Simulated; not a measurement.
# Ge2Os2, r2SCAN: a self-consistent calculation at fixed positions

Program: an electronic-structure code (development build), plane waves with its own PAW datasets. The cell is a known structure type with other elements put in, at an estimated volume. It was generated, and needn't be a real material.

## Input

Lengths are in Å, energies in eV and positions fractional. Keys for the starting density, mixing and convergence are left out.

```yaml
crystal:
  lattice:
    - [1.861175, 3.223647, 0.0]
    - [-1.861175, 3.223647, 0.0]
    - [0.0, 0.0, 5.10678]
  atoms:
    - { symbol: Ge, position: [0.3333, 0.3334, 0.25] }
    - { symbol: Ge, position: [0.6666, 0.6667, 0.75] }
    - { symbol: Os, position: [0.0, 0.0, 0.0] }
    - { symbol: Os, position: [0.0, 0.0, 0.5] }
kpoints:
  mp_grid: { grid: [6, 6, 4], shift: [0.0, 0.0, 0.0] }
magnetization:
  spin_polarized: false
scf:
  occupations: { method: fermi_dirac }
  lower_state_search: "off"
hamiltonian:
  pseudopotentials: { kind: paw }
  xc: r2scan
basis:
  ecutwfc: 500
```

## Result

- Free energy: -31399.6328 eV per cell, -7849.9082 eV per atom (its zero depends on the PAW datasets)
- Energy extrapolated to zero smearing: -31399.5936 eV per cell
- Valence electrons: 60
- k-points at the start of the run: 39
- Spin: not polarised

Electrons near each atom are the smooth valence density's integral over a sphere (radii in Å: Ge 1.40, Os 1.40). The spheres may overlap, only waves up to 11 Å⁻¹ are summed, and the values aren't ionic charges.

| Atom | Electrons |
|---|---|
| Ge 1 | 13.58 |
| Ge 2 | 13.58 |
| Os 3 | 15.31 |
| Os 4 | 15.31 |

Long-wave Fourier components of the smooth valence density, as its integral over the cell times exp(-iG·r), in electrons:

| h k l | d, Å | Re | Im |
|---|---|---|---|
| 0 1 0 | 3.224 | 9.47 | 0.00 |
| 1 0 0 | 3.224 | 9.47 | 0.00 |
| 1 1 0 | 3.224 | 9.48 | 0.00 |
| 0 1 1 | 2.726 | -15.8 | 0.00 |
| 0 1 -1 | 2.726 | 15.8 | 0.00 |
| 1 0 1 | 2.726 | -15.8 | 0.00 |
| 1 0 -1 | 2.726 | 15.8 | 0.00 |
| 1 1 1 | 2.726 | 15.8 | 0.00 |
| 1 1 -1 | 2.726 | -15.8 | 0.00 |
| 0 0 2 | 2.553 | -2.38 | 0.00 |
| 0 1 2 | 2.002 | 17.5 | 0.00 |
| 0 1 -2 | 2.002 | 17.5 | 0.00 |
| 1 0 2 | 2.002 | 17.5 | 0.00 |
| 1 0 -2 | 2.002 | 17.5 | 0.00 |

This state isn't known to be the ground state.
